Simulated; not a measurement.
# Sb2Na2Ti2O, PBE: a self-consistent calculation at fixed positions

Program: an electronic-structure code (development build), plane waves with its own PAW datasets. The cell matches entry 1521710 of the Crystallography Open Database, at 1.038 times its volume per atom.

## Input

Lengths are in Å, energies in eV and positions fractional. Keys for the starting density, mixing and convergence are left out.

```yaml
crystal:
  lattice:
    - [0.0, 4.204543, 0.0]
    - [4.204543, 0.0, 0.0]
    - [2.102271, 2.102271, -8.38252]
  atoms:
    - { symbol: Sb, position: [0.12149, 0.12149, 0.75702] }
    - { symbol: Sb, position: [0.87851, 0.87851, 0.24298] }
    - { symbol: Na, position: [0.3188, 0.3188, 0.3624] }
    - { symbol: Na, position: [0.6812, 0.6812, 0.6376] }
    - { symbol: Ti, position: [0.5, 0.0, 0.0] }
    - { symbol: Ti, position: [0.0, 0.5, 0.0] }
    - { symbol: O, position: [0.5, 0.5, 0.0] }
kpoints:
  mp_grid: { grid: [5, 5, 2], shift: [0.5, 0.5, 0.0] }
magnetization:
  spin_polarized: false
scf:
  occupations: { method: fermi_dirac }
  lower_state_search: "off"
hamiltonian:
  pseudopotentials: { kind: paw }
  xc: pbe
basis:
  ecutwfc: 420
```

## Result

- Free energy: -21513.7810 eV per cell, -3073.3973 eV per atom (its zero depends on the PAW datasets)
- Energy extrapolated to zero smearing: -21513.7249 eV per cell
- Valence electrons: 78
- k-points at the start of the run: 18
- Spin: not polarised

Electrons near each atom are the smooth valence density's integral over a sphere (radii in Å: Sb 1.40, Na 1.40, Ti 1.40, O 0.95). The spheres may overlap, only waves up to 11 Å⁻¹ are summed, and the values aren't ionic charges.

| Atom | Electrons |
|---|---|
| Sb 1 | 13.25 |
| Sb 2 | 13.25 |
| Na 3 | 8.28 |
| Na 4 | 8.28 |
| Ti 5 | 10.94 |
| Ti 6 | 10.94 |
| O 7 | 5.68 |

Long-wave Fourier components of the smooth valence density, as its integral over the cell times exp(-iG·r), in electrons:

| h k l | d, Å | Re | Im |
|---|---|---|---|
| 0 0 1 | 8.383 | 18.2 | 0.00 |
| 0 0 2 | 4.191 | -1.64 | 0.00 |
| 0 1 0 | 4.078 | 4.72 | 0.00 |
| 0 1 1 | 4.078 | 4.72 | 0.00 |
| 1 0 0 | 4.078 | 4.72 | 0.00 |
| 1 0 1 | 4.078 | 4.72 | 0.00 |
| 0 1 2 | 3.360 | -4.17 | 0.00 |
| 0 1 -1 | 3.360 | -4.17 | 0.00 |
| 1 0 2 | 3.360 | -4.17 | 0.00 |
| 1 0 -1 | 3.360 | -4.17 | 0.00 |
| 1 1 1 | 2.973 | 20.9 | 0.00 |
| 1 -1 0 | 2.973 | 20.9 | 0.00 |
| 1 1 0 | 2.802 | -17.1 | 0.00 |
| 1 1 2 | 2.802 | -17.1 | 0.00 |

This state isn't known to be the ground state.
